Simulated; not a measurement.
# InNSc3, Hartree-Fock: a self-consistent calculation at fixed positions

Program: an electronic-structure code (development build), plane waves with its own PAW datasets. The cell matches entry 1533894 of the Crystallography Open Database, at 1.039 times its volume per atom.

## Input

Lengths are in Å, energies in eV and positions fractional. Keys for the starting density, mixing and convergence are left out.

```yaml
crystal:
  lattice:
    - [4.505009, 0.0, 0.0]
    - [0.0, 4.505009, 0.0]
    - [0.0, 0.0, 4.505009]
  atoms:
    - { symbol: In, position: [0.0, 0.0, 0.0] }
    - { symbol: "N", position: [0.5, 0.5, 0.5] }
    - { symbol: Sc, position: [0.5, 0.5, 0.0] }
    - { symbol: Sc, position: [0.0, 0.5, 0.5] }
    - { symbol: Sc, position: [0.5, 0.0, 0.5] }
kpoints:
  mp_grid: { grid: [2, 2, 2], shift: [0, 0, 0] }
magnetization:
  spin_polarized: false
scf:
  occupations: { method: fermi_dirac, width: 0.0414 }
hamiltonian:
  pseudopotentials: { kind: paw }
  xc: hf
basis:
  ecutwfc: 420
```

## Result

The hybrid ran on the mesh above. Its free energy and density were then corrected to a 4×4×4 mesh, by adding the change that a PBE run showed between the two meshes.

- Free energy: -12263.3843 eV per cell, -2452.6769 eV per atom (its zero depends on the PAW datasets)
- Valence electrons: 51
- k-points at the start of the run: 4
- Spin: not polarised

Electrons near each atom are the smooth valence density's integral over a sphere (radii in Å: In 1.40, N 1.02, Sc 1.40). The spheres may overlap, only waves up to 11 Å⁻¹ are summed, and the values aren't ionic charges.

| Atom | Electrons |
|---|---|
| In 1 | 11.67 |
| N 2 | 5.04 |
| Sc 3 | 9.45 |
| Sc 4 | 9.45 |
| Sc 5 | 9.45 |

Long-wave Fourier components of the smooth valence density, as its integral over the cell times exp(-iG·r), in electrons:

| h k l | d, Å | Re | Im |
|---|---|---|---|
| 0 0 1 | 4.505 | -2.42 | 0.00 |
| 0 1 0 | 4.505 | -2.42 | 0.00 |
| 1 0 0 | 4.505 | -2.42 | 0.00 |
| 0 1 1 | 3.186 | 5.25 | 0.00 |
| 0 1 -1 | 3.186 | 5.25 | 0.00 |
| 1 0 1 | 3.186 | 5.25 | 0.00 |
| 1 0 -1 | 3.186 | 5.25 | 0.00 |
| 1 1 0 | 3.186 | 5.25 | 0.00 |
| 1 -1 0 | 3.186 | 5.25 | 0.00 |
| 1 1 1 | 2.601 | 19.6 | 0.00 |
| 1 1 -1 | 2.601 | 19.6 | 0.00 |
| 1 -1 1 | 2.601 | 19.6 | 0.00 |
| 1 -1 -1 | 2.601 | 19.6 | 0.00 |
| 0 0 2 | 2.252 | 22.0 | 0.00 |

This state isn't known to be the ground state.
